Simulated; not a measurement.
# B8P7, r2SCAN: a self-consistent calculation at fixed positions

Program: an electronic-structure code (development build), plane waves with its own PAW datasets. The cell is a crystal's, with a point defect. It was generated, and needn't be a real material.

## Input

Lengths are in Å, energies in eV and positions fractional. Keys for the starting density, mixing and convergence are left out.

```yaml
crystal:
  lattice:
    - [0.0, 4.56729293, 4.56729293]
    - [4.56729293, 0.0, 4.56729293]
    - [4.56729293, 4.56729293, 0.0]
  atoms:
    - { symbol: B, position: [0.0, 0.0, 0.0] }
    - { symbol: B, position: [0.0, 0.0, 0.5] }
    - { symbol: B, position: [0.0, 0.5, 0.0] }
    - { symbol: B, position: [0.012392956, 0.495869015, 0.495869015], spin: 0.25 }
    - { symbol: B, position: [0.5, 0.0, 0.0] }
    - { symbol: B, position: [0.495869015, 0.012392956, 0.495869015], spin: 0.25 }
    - { symbol: B, position: [0.495869015, 0.495869015, 0.012392956], spin: 0.25 }
    - { symbol: B, position: [0.495869015, 0.495869015, 0.495869015], spin: 0.25 }
    - { symbol: P, position: [0.125, 0.125, 0.125] }
    - { symbol: P, position: [0.125, 0.125, 0.625] }
    - { symbol: P, position: [0.125, 0.625, 0.125] }
    - { symbol: P, position: [0.125, 0.625, 0.625] }
    - { symbol: P, position: [0.625, 0.125, 0.125] }
    - { symbol: P, position: [0.625, 0.125, 0.625] }
    - { symbol: P, position: [0.625, 0.625, 0.125] }
kpoints:
  mp_grid: { grid: [4, 4, 4], shift: [0.0, 0.0, 0.0] }
magnetization:
  spin_polarized: true
scf:
  occupations: { method: fermi_dirac }
hamiltonian:
  pseudopotentials: { kind: paw }
  xc: r2scan
basis:
  ecutwfc: 500
total_charge: 2
```

## Result

- Free energy: -6583.8870 eV per cell, -438.9258 eV per atom (its zero depends on the PAW datasets)
- Energy extrapolated to zero smearing: -6583.8451 eV per cell
- Valence electrons: 57
- k-points at the start of the run: 8
- Spin: collinear, with every site's spin moment under 0.01 μB

Electrons near each atom are the smooth valence density's integral over a sphere (radii in Å: B 1.15, P 1.39). The spheres may overlap, only waves up to 11 Å⁻¹ are summed, and the values aren't ionic charges.

| Atom | Electrons |
|---|---|
| B 1 | 3.15 |
| B 2 | 3.15 |
| B 3 | 3.15 |
| B 4 | 2.83 |
| B 5 | 3.15 |
| B 6 | 2.83 |
| B 7 | 2.83 |
| B 8 | 2.83 |
| P 9 | 5.01 |
| P 10 | 5.06 |
| P 11 | 5.06 |
| P 12 | 5.06 |
| P 13 | 5.06 |
| P 14 | 5.06 |
| P 15 | 5.06 |

Long-wave Fourier components of the smooth valence density, as its integral over the cell times exp(-iG·r), in electrons:

| h k l | d, Å | Re | Im |
|---|---|---|---|
| 0 0 1 | 5.274 | 2.65 | -2.90 |
| 0 1 0 | 5.274 | 2.65 | -2.90 |
| 1 0 0 | 5.274 | 2.65 | -2.90 |
| 1 1 1 | 5.274 | -2.65 | -2.90 |
| 0 1 1 | 4.567 | 0.00 | 3.65 |
| 1 0 1 | 4.567 | 0.00 | 3.65 |
| 1 1 0 | 4.567 | 0.00 | 3.65 |
| 0 1 -1 | 3.230 | -2.11 | 0.00 |
| 1 0 -1 | 3.230 | -2.11 | 0.00 |
| 1 1 2 | 3.230 | 2.11 | 0.00 |
| 1 2 1 | 3.230 | 2.11 | 0.00 |
| 1 -1 0 | 3.230 | -2.11 | 0.00 |
| 2 1 1 | 3.230 | 2.11 | 0.00 |
| 0 1 2 | 2.754 | -0.86 | -1.11 |

This state isn't known to be the ground state.
